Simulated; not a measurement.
# Pd3Tl3Sm3, PBE: a self-consistent calculation at fixed positions

Program: an electronic-structure code (development build), plane waves with its own PAW datasets. The cell is a known structure type with other elements put in, at an estimated volume. It was generated, and needn't be a real material.

## Input

Lengths are in Å, energies in eV and positions fractional. Keys for the starting density, mixing and convergence are left out.

```yaml
crystal:
  lattice:
    - [7.738319, 0.0, 0.0]
    - [-3.86916, 6.701585, 0.0]
    - [0.0, 0.0, 3.738851]
  atoms:
    - { symbol: Pd, position: [0.0, 0.0, 0.5] }
    - { symbol: Pd, position: [0.3333, 0.6667, 0.0] }
    - { symbol: Pd, position: [0.6667, 0.3333, 0.0] }
    - { symbol: Tl, position: [0.245, 0.0, 0.0] }
    - { symbol: Tl, position: [0.755, 0.755, 0.0] }
    - { symbol: Tl, position: [0.0, 0.245, 0.0] }
    - { symbol: Sm, position: [0.585, 0.0, 0.5] }
    - { symbol: Sm, position: [0.415, 0.415, 0.5] }
    - { symbol: Sm, position: [0.0, 0.585, 0.5] }
kpoints:
  mp_grid: { grid: [3, 3, 5], shift: [0.0, 0.0, 0.0] }
magnetization:
  spin_polarized: false
scf:
  occupations: { method: fermi_dirac, width: 0.0213 }
  lower_state_search: "off"
hamiltonian:
  pseudopotentials: { kind: paw }
  xc: pbe
basis:
  ecutwfc: 420
```

## Result

- Free energy: -79974.7103 eV per cell, -8886.0789 eV per atom (its zero depends on the PAW datasets)
- Energy extrapolated to zero smearing: -79974.6325 eV per cell
- Valence electrons: 141
- k-points at the start of the run: 12
- Spin: not polarised

Electrons near each atom are the smooth valence density's integral over a sphere (radii in Å: Pd 1.40, Tl 1.40, Sm 1.40). The spheres may overlap, only waves up to 11 Å⁻¹ are summed, and the values aren't ionic charges.

| Atom | Electrons |
|---|---|
| Pd 1 | 17.59 |
| Pd 2 | 17.36 |
| Pd 3 | 17.36 |
| Tl 4 | 11.51 |
| Tl 5 | 11.51 |
| Tl 6 | 11.51 |
| Sm 7 | 13.76 |
| Sm 8 | 13.76 |
| Sm 9 | 13.76 |

Long-wave Fourier components of the smooth valence density, as its integral over the cell times exp(-iG·r), in electrons:

| h k l | d, Å | Re | Im |
|---|---|---|---|
| 0 1 0 | 6.702 | 2.02 | 0.00 |
| 1 0 0 | 6.702 | 2.02 | 0.00 |
| 1 -1 0 | 6.702 | 2.00 | 0.00 |
| 1 1 0 | 3.869 | 19.9 | 3.38 |
| 1 -2 0 | 3.869 | 19.8 | 3.38 |
| 2 -1 0 | 3.869 | 19.8 | -3.38 |
| 0 0 1 | 3.739 | 7.70 | 0.00 |
| 0 2 0 | 3.351 | 11.1 | 0.00 |
| 2 0 0 | 3.351 | 11.1 | 0.00 |
| 2 -2 0 | 3.351 | 11.1 | 0.00 |
| 0 1 1 | 3.265 | -10.2 | 0.00 |
| 0 1 -1 | 3.265 | -10.2 | 0.00 |
| 1 0 1 | 3.265 | -10.2 | 0.00 |
| 1 0 -1 | 3.265 | -10.2 | 0.00 |

A later search on this cell and these settings reached a state 4.4 meV per atom lower, so the state above isn't the ground state.
